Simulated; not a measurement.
# AsF3O, r2SCAN: a self-consistent calculation at fixed positions

Program: an electronic-structure code (development build), plane waves with its own PAW datasets. The system is an isolated atom, molecule or cluster in a periodic box.

## Input

Lengths are in Å, energies in eV and positions fractional. Keys for the starting density, mixing and convergence are left out.

```yaml
crystal:
  lattice:
    - [10.366581, 0.0, 0.0]
    - [0.0, 10.425445, 0.0]
    - [0.0, 0.0, 10.454335]
  atoms:
    - { symbol: As, position: [0.515349057, 0.535081584, 0.492964356] }
    - { symbol: F, position: [0.380306674, 0.621840576, 0.512300025] }
    - { symbol: F, position: [0.619693326, 0.601466213, 0.37711439] }
    - { symbol: F, position: [0.46672285, 0.378159424, 0.442040146] }
    - { symbol: O, position: [0.582466022, 0.524421051, 0.62288561] }
kpoints:
  mp_grid: { grid: [1, 1, 1], shift: [0.0, 0.0, 0.0] }
magnetization:
  spin_polarized: false
scf:
  occupations: { method: fermi_dirac, width: 0.0328 }
  lower_state_search: "off"
hamiltonian:
  pseudopotentials: { kind: paw }
  xc: r2scan
basis:
  ecutwfc: 500
```

## Result

- Free energy: -7859.1887 eV per cell, -1571.8377 eV per atom (its zero depends on the PAW datasets)
- Energy extrapolated to zero smearing: -7859.1887 eV per cell
- Valence electrons: 42
- k-points at the start of the run: 1
- Spin: not polarised

Electrons near each atom are the smooth valence density's integral over a sphere (radii in Å: As 1.40, F 0.96, O 0.95). The spheres may overlap, only waves up to 11 Å⁻¹ are summed, and the values aren't ionic charges.

| Atom | Electrons |
|---|---|
| As 1 | 16.77 |
| F 2 | 6.77 |
| F 3 | 6.70 |
| F 4 | 6.69 |
| O 5 | 5.87 |

Long-wave Fourier components of the smooth valence density, as its integral over the cell times exp(-iG·r), in electrons:

| h k l | d, Å | Re | Im |
|---|---|---|---|
| 0 0 1 | 10.454 | -36.5 | -3.07 |
| 0 1 0 | 10.425 | -35.1 | 8.04 |
| 1 0 0 | 10.367 | -35.9 | 2.97 |
| 0 1 1 | 7.382 | 30.7 | -5.11 |
| 0 1 -1 | 7.382 | 30.2 | -8.28 |
| 1 0 1 | 7.361 | 32.6 | 1.58 |
| 1 0 -1 | 7.361 | 30.5 | -3.16 |
| 1 1 0 | 7.351 | 29.0 | -8.98 |
| 1 -1 0 | 7.351 | 31.6 | 1.84 |
| 1 1 1 | 6.013 | -26.5 | 7.20 |
| 1 1 -1 | 6.013 | -26.0 | 5.14 |
| 1 -1 1 | 6.013 | -27.6 | -6.14 |
| 1 -1 -1 | 6.013 | -26.1 | 0.51 |
| 0 0 2 | 5.227 | 23.8 | 5.19 |

This state isn't known to be the ground state.
